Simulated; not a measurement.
# CuCl2Ca2O2, PBE with spin-orbit coupling: a self-consistent calculation at fixed positions

Program: an electronic-structure code (development build), plane waves with its own PAW datasets. The cell is strained, with displaced atoms. It was generated, and needn't be a real material.

## Input

Lengths are in Å, energies in eV and positions fractional. Keys for the starting density, mixing and convergence are left out.

```yaml
crystal:
  lattice:
    - [-0.009227, 3.943776, -0.0428]
    - [3.944111, -0.009227, -0.026872]
    - [2.019658, 2.05044, -7.603086]
  atoms:
    - { symbol: Cu, position: [0.521072, 0.529627, 0.995144], spin: 1, spin_axis: [0.24843, 0.25222, -0.93524] }
    - { symbol: Cl, position: [0.320431, 0.308878, 0.361337] }
    - { symbol: Cl, position: [0.685722, 0.683448, 0.631751] }
    - { symbol: Ca, position: [0.084892, 0.104, 0.792811] }
    - { symbol: Ca, position: [0.907149, 0.894862, 0.211325] }
    - { symbol: O, position: [0.495182, 0.026461, 0.992506] }
    - { symbol: O, position: [0.989862, 0.510902, 0.002642] }
kpoints:
  mp_grid: { grid: [5, 5, 3], shift: [0.5, 0.0, 0.0] }
magnetization:
  noncollinear: true
  spin_orbit: true
scf:
  occupations: { method: fermi_dirac }
hamiltonian:
  pseudopotentials: { kind: paw_fr }
  xc: pbe
basis:
  ecutwfc: 420
```

## Result

- Free energy: -13562.3527 eV per cell, -1937.4790 eV per atom (its zero depends on the PAW datasets)
- Energy extrapolated to zero smearing: -13562.3383 eV per cell
- Valence electrons: 65
- k-points at the start of the run: 75
- Spin: spinor wavefunctions, with every site's spin moment under 0.01 μB

Electrons near each atom are the smooth valence density's integral over a sphere (radii in Å: Cu 1.40, Cl 1.28, Ca 1.40, O 0.95). The spheres may overlap, only waves up to 11 Å⁻¹ are summed, and the values aren't ionic charges.

| Atom | Electrons |
|---|---|
| Cu 1 | 19.07 |
| Cl 2 | 6.24 |
| Cl 3 | 6.23 |
| Ca 4 | 8.43 |
| Ca 5 | 8.41 |
| O 6 | 5.66 |
| O 7 | 5.66 |

Long-wave Fourier components of the smooth valence density, as its integral over the cell times exp(-iG·r), in electrons:

| h k l | d, Å | Re | Im |
|---|---|---|---|
| 0 0 1 | 7.566 | 25.8 | 0.49 |
| 1 0 1 | 3.836 | -9.91 | 1.56 |
| 0 1 1 | 3.829 | -9.20 | 2.01 |
| 0 1 0 | 3.804 | -8.63 | 2.38 |
| 1 0 0 | 3.795 | -8.21 | 2.62 |
| 0 0 2 | 3.783 | 13.3 | 1.53 |
| 1 0 2 | 3.140 | -13.0 | 0.79 |
| 0 1 2 | 3.128 | -11.8 | 2.60 |
| 0 1 -1 | 3.086 | -11.8 | 2.36 |
| 1 0 -1 | 3.074 | -10.7 | 2.40 |
| 1 -1 0 | 2.795 | 22.3 | -0.71 |
| 1 1 1 | 2.782 | 21.6 | -3.18 |
| 1 1 2 | 2.632 | 2.91 | -3.32 |
| 1 -1 1 | 2.627 | 3.21 | -0.23 |

This state isn't known to be the ground state.
